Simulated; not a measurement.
# Se6Tl6B2, a composed functional: a self-consistent calculation at fixed positions

Program: an electronic-structure code (development build), plane waves with its own PAW datasets. The cell is a known structure type with other elements put in, then strained and with its atoms displaced. It was generated, and needn't be a real material.

## Input

Lengths are in Å, energies in eV and positions fractional. Keys for the starting density, mixing and convergence are left out.

```yaml
crystal:
  lattice:
    - [5.456522, 0.00364, 0.070137]
    - [0.006486, 10.206249, 0.086748]
    - [-0.862953, 0.058602, 6.950712]
  atoms:
    - { symbol: Se, position: [0.679633, 0.260403, 0.446289] }
    - { symbol: Se, position: [0.332315, 0.752481, 0.563085] }
    - { symbol: Tl, position: [0.706479, 0.542106, 0.332624] }
    - { symbol: Tl, position: [0.269031, 0.055325, 0.682294] }
    - { symbol: Tl, position: [0.282293, 0.447239, 0.678431] }
    - { symbol: Tl, position: [0.754503, 0.951695, 0.32576] }
    - { symbol: B, position: [0.40385, 0.229, 0.237933] }
    - { symbol: B, position: [0.591352, 0.747854, 0.757857] }
    - { symbol: Se, position: [0.236497, 0.08403, 0.192352] }
    - { symbol: Se, position: [0.755649, 0.594406, 0.835514] }
    - { symbol: Se, position: [0.755316, 0.931485, 0.846333] }
    - { symbol: Se, position: [0.232416, 0.418564, 0.167948] }
    - { symbol: Tl, position: [0.860097, 0.254327, 0.964353] }
    - { symbol: Tl, position: [0.197853, 0.753636, 0.026069] }
kpoints:
  mp_grid: { grid: [4, 2, 3], shift: [0.0, 0.0, 0.0] }
magnetization:
  spin_polarized: false
scf:
  occupations: { method: fermi_dirac }
  lower_state_search: "off"
hamiltonian:
  pseudopotentials: { kind: paw }
  xc: { exchange: r2scan, correlation: pbe }
basis:
  ecutwfc: 500
```

## Result

- Free energy: -101923.7645 eV per cell, -7280.2689 eV per atom (its zero depends on the PAW datasets)
- Energy extrapolated to zero smearing: -101923.7642 eV per cell
- Valence electrons: 180
- k-points at the start of the run: 14
- Spin: not polarised

Electrons near each atom are the smooth valence density's integral over a sphere (radii in Å: Se 1.40, Tl 1.40, B 1.15). The spheres may overlap, only waves up to 11 Å⁻¹ are summed, and the values aren't ionic charges.

| Atom | Electrons |
|---|---|
| Se 1 | 15.12 |
| Se 2 | 15.26 |
| Tl 3 | 11.17 |
| Tl 4 | 11.15 |
| Tl 5 | 11.14 |
| Tl 6 | 11.15 |
| B 7 | 3.07 |
| B 8 | 3.13 |
| Se 9 | 15.40 |
| Se 10 | 15.29 |
| Se 11 | 15.06 |
| Se 12 | 15.07 |
| Tl 13 | 11.17 |
| Tl 14 | 11.16 |

Long-wave Fourier components of the smooth valence density, as its integral over the cell times exp(-iG·r), in electrons:

| h k l | d, Å | Re | Im |
|---|---|---|---|
| 0 1 0 | 10.205 | 0.38 | -1.49 |
| 0 0 1 | 6.960 | 2.97 | 0.29 |
| 0 1 1 | 5.796 | -22.9 | 1.80 |
| 0 1 -1 | 5.705 | 24.6 | 2.20 |
| 1 0 0 | 5.424 | -8.93 | -1.30 |
| 0 2 0 | 5.103 | 8.98 | 0.46 |
| 1 1 0 | 4.796 | 3.22 | -4.70 |
| 1 -1 0 | 4.783 | 3.28 | 4.32 |
| 1 0 -1 | 4.527 | 34.2 | 1.93 |
| 1 -1 -1 | 4.151 | 18.5 | 7.80 |
| 0 2 1 | 4.149 | 7.94 | -2.96 |
| 1 1 -1 | 4.126 | -21.0 | 1.70 |
| 0 2 -1 | 4.082 | 3.73 | 2.38 |
| 1 0 1 | 4.066 | 12.9 | -2.24 |

This state isn't known to be the ground state.
